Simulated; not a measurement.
# Ge2SmAg2, PBE +U: a self-consistent calculation at fixed positions

Program: an electronic-structure code (development build), plane waves with its own PAW datasets. The cell is a known structure type with other elements put in, then strained and with its atoms displaced. It was generated, and needn't be a real material.

## Input

Lengths are in Å, energies in eV and positions fractional. Keys for the starting density, mixing and convergence are left out.

```yaml
crystal:
  lattice:
    - [-0.010401, 4.322412, 0.003738]
    - [4.317913, -0.010401, -0.009787]
    - [2.166304, 2.151213, -5.51775]
  atoms:
    - { symbol: Ge, position: [0.389061, 0.358063, 0.254678] }
    - { symbol: Ge, position: [0.610645, 0.668702, 0.745718] }
    - { symbol: Sm, position: [0.990371, 0.974324, 0.025663], spin: 5.0 }
    - { symbol: Ag, position: [0.717744, 0.255928, 0.498269] }
    - { symbol: Ag, position: [0.212154, 0.73762, 0.537227] }
kpoints:
  mp_grid: { grid: [5, 5, 3], shift: [0.5, 0.0, 0.0] }
magnetization:
  spin_polarized: true
scf:
  occupations: { method: gaussian, width: 0.0151 }
hamiltonian:
  pseudopotentials: { kind: paw }
  xc: pbe
  hubbard:
    projectors: all-electron-ortho-atomic
    sites: [{ species: Sm, l: f, u_eff: 2.17 }]
basis:
  ecutwfc: 420
```

## Result

- Free energy: -32016.3460 eV per cell, -6403.2692 eV per atom (its zero depends on the PAW datasets)
- Energy extrapolated to zero smearing: -32016.3458 eV per cell
- Valence electrons: 82
- k-points at the start of the run: 38
- Spin: collinear
- Total spin moment of the cell: about 5.8 μB

Electrons near each atom are the smooth valence density's integral over a sphere (radii in Å: Ge 1.40, Sm 1.40, Ag 1.40). The spheres may overlap, only waves up to 11 Å⁻¹ are summed, and the values aren't ionic charges. The spin moments are the program's own, from other spheres that don't overlap.

| Atom | Electrons | Spin moment, μB |
|---|---|---|
| Ge 1 | 13.07 | -0.01 |
| Ge 2 | 13.16 | -0.01 |
| Sm 3 | 13.71 | 5.72 |
| Ag 4 | 18.34 | 0.00 |
| Ag 5 | 18.32 | 0.00 |

Eigenvalues of the Hubbard occupation matrices (spin up; spin down):

- Sm 3 4f: 0.00 0.82 0.97 0.98 0.98 0.99 0.99; 0.00 0.00 0.00 0.00 0.00 0.00 0.00

Long-wave Fourier components of the smooth valence density, as its integral over the cell times exp(-iG·r), in electrons:

| h k l | d, Å | Re | Im |
|---|---|---|---|
| 0 0 1 | 5.515 | -20.7 | 1.59 |
| 0 1 1 | 4.027 | -8.98 | 1.73 |
| 1 0 0 | 4.027 | -5.63 | 0.75 |
| 1 0 1 | 4.022 | 0.23 | -0.77 |
| 0 1 0 | 4.014 | -3.33 | 2.79 |
| 1 -1 0 | 3.062 | 2.48 | -4.40 |
| 1 1 1 | 3.047 | 2.91 | -4.40 |
| 0 1 2 | 2.805 | 23.7 | -3.19 |
| 1 0 -1 | 2.803 | 17.1 | 0.73 |
| 1 0 2 | 2.798 | 17.4 | -2.14 |
| 0 1 -1 | 2.793 | 27.6 | 1.87 |
| 0 0 2 | 2.757 | 11.5 | -7.58 |
| 1 -1 -1 | 2.682 | 34.1 | 7.92 |
| 1 -1 1 | 2.672 | 24.7 | -0.46 |

This state isn't known to be the ground state. An open f shell has many self-consistent states, and a run often ends in a higher one.
